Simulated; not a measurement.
# Sm2B4, PBE: a self-consistent calculation at fixed positions

Program: an electronic-structure code (development build), plane waves with its own PAW datasets. The cell is strained, with displaced atoms. It was generated, and needn't be a real material.

## Input

Lengths are in Å, energies in eV and positions fractional. Keys for the starting density, mixing and convergence are left out.

```yaml
crystal:
  lattice:
    - [1.919068, 2.801436, -3.992961]
    - [-1.627286, 2.815126, 0.129917]
    - [1.62266, 2.994604, 4.008678]
  atoms:
    - { symbol: Sm, position: [0.002875, 0.011555, 0.01107] }
    - { symbol: Sm, position: [0.492257, 0.060382, 0.490233] }
    - { symbol: B, position: [0.413193, 0.3683, 0.911338] }
    - { symbol: B, position: [0.923337, 0.340719, 0.407676] }
    - { symbol: B, position: [0.091416, 0.632118, 0.600812] }
    - { symbol: B, position: [0.585205, 0.654823, 0.108745] }
kpoints:
  mp_grid: { grid: [4, 6, 4], shift: [0.0, 0.5, 0.5] }
magnetization:
  spin_polarized: false
scf:
  occupations: { method: fermi_dirac }
  lower_state_search: "off"
hamiltonian:
  pseudopotentials: { kind: paw }
  xc: pbe
basis:
  ecutwfc: 420
```

## Result

- Free energy: -17105.9517 eV per cell, -2850.9920 eV per atom (its zero depends on the PAW datasets)
- Energy extrapolated to zero smearing: -17105.3520 eV per cell
- Valence electrons: 44
- k-points at the start of the run: 48
- Spin: not polarised

Electrons near each atom are the smooth valence density's integral over a sphere (radii in Å: Sm 1.40, B 1.15). The spheres may overlap, only waves up to 11 Å⁻¹ are summed, and the values aren't ionic charges.

| Atom | Electrons |
|---|---|
| Sm 1 | 13.90 |
| Sm 2 | 13.92 |
| B 3 | 2.83 |
| B 4 | 2.86 |
| B 5 | 2.85 |
| B 6 | 2.86 |

Long-wave Fourier components of the smooth valence density, as its integral over the cell times exp(-iG·r), in electrons:

| h k l | d, Å | Re | Im |
|---|---|---|---|
| 1 0 0 | 4.869 | 0.04 | -1.04 |
| 0 0 1 | 4.689 | -0.05 | -1.73 |
| 1 0 -1 | 3.989 | 14.1 | 0.23 |
| 0 1 1 | 3.092 | 0.35 | 1.56 |
| 1 0 1 | 2.982 | 14.8 | 0.35 |
| 1 1 0 | 2.925 | 0.43 | 1.93 |
| 1 1 1 | 2.851 | 13.6 | -3.37 |
| 0 1 0 | 2.848 | 12.6 | -3.68 |
| 2 0 -1 | 2.465 | -0.01 | 0.23 |
| 2 0 0 | 2.434 | 15.3 | 0.32 |
| 1 -1 -1 | 2.421 | 15.0 | 3.28 |
| 1 0 -2 | 2.394 | 0.01 | 1.11 |
| 0 1 2 | 2.378 | 14.6 | -3.18 |
| 0 0 2 | 2.345 | 13.8 | -0.21 |

This state isn't known to be the ground state.
